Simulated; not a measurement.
# PtK2Br6, r2SCAN: a self-consistent calculation at fixed positions

Program: an electronic-structure code (development build), plane waves with its own PAW datasets. The cell is a slab in vacuum. It was generated, and needn't be a real material.

## Input

Lengths are in Å, energies in eV and positions fractional. Keys for the starting density, mixing and convergence are left out.

```yaml
crystal:
  lattice:
    - [6.647326, 0.0, 0.0]
    - [3.376453, -6.054822, 0.0]
    - [0.0, 0.0, 20.09591337]
  atoms:
    - { symbol: Pt, position: [0.177882, 0.166588, 0.497995] }
    - { symbol: K, position: [0.521969, 0.518715, 0.56771903] }
    - { symbol: K, position: [0.835152, 0.838474, 0.42786822] }
    - { symbol: Br, position: [0.013744, 0.512859, 0.57352133] }
    - { symbol: Br, position: [0.332922, 0.353122, 0.42965393] }
    - { symbol: Br, position: [0.347852, 0.824204, 0.42439108] }
    - { symbol: Br, position: [0.018002, 0.023125, 0.57006612] }
    - { symbol: Br, position: [0.527288, 0.006154, 0.57702843] }
    - { symbol: Br, position: [0.840753, 0.332439, 0.42297157] }
kpoints:
  mp_grid: { grid: [3, 3, 1], shift: [0.0, 0.0, 0.0] }
magnetization:
  spin_polarized: false
scf:
  occupations: { method: methfessel_paxton, width: 0.0867 }
  lower_state_search: "off"
hamiltonian:
  pseudopotentials: { kind: paw }
  xc: r2scan
efield:
  axis: 3
  dipole_correction: true
basis:
  ecutwfc: 500
```

## Result

- Free energy: -32387.9901 eV per cell, -3598.6656 eV per atom (its zero depends on the PAW datasets)
- Energy extrapolated to zero smearing: -32387.9901 eV per cell
- Valence electrons: 78
- k-points at the start of the run: 5
- Spin: not polarised

Electrons near each atom are the smooth valence density's integral over a sphere (radii in Å: Pt 1.40, K 1.40, Br 1.40). The spheres may overlap, only waves up to 11 Å⁻¹ are summed, and the values aren't ionic charges.

| Atom | Electrons |
|---|---|
| Pt 1 | 17.08 |
| K 2 | 7.81 |
| K 3 | 7.81 |
| Br 4 | 6.07 |
| Br 5 | 6.18 |
| Br 6 | 6.09 |
| Br 7 | 6.29 |
| Br 8 | 6.08 |
| Br 9 | 6.12 |

Long-wave Fourier components of the smooth valence density, as its integral over the cell times exp(-iG·r), in electrons:

| h k l | d, Å | Re | Im |
|---|---|---|---|
| 0 0 1 | 20.096 | -70.6 | -0.53 |
| 0 0 2 | 10.048 | 51.1 | 0.84 |
| 0 0 3 | 6.699 | -26.1 | -0.81 |
| 0 1 0 | 6.055 | 6.33 | -11.4 |
| 1 1 0 | 5.848 | -7.54 | -12.3 |
| 1 0 0 | 5.806 | 5.86 | -11.5 |
| 0 1 1 | 5.797 | -5.71 | 10.7 |
| 0 1 -1 | 5.797 | -6.79 | 12.1 |
| 1 1 1 | 5.615 | 8.12 | 12.3 |
| 1 1 -1 | 5.615 | 6.62 | 11.7 |
| 1 0 1 | 5.578 | -5.59 | 10.4 |
| 1 0 -1 | 5.578 | -6.04 | 12.7 |
| 0 1 2 | 5.186 | 5.09 | -9.83 |
| 0 1 -2 | 5.186 | 7.05 | -12.9 |

This state isn't known to be the ground state.
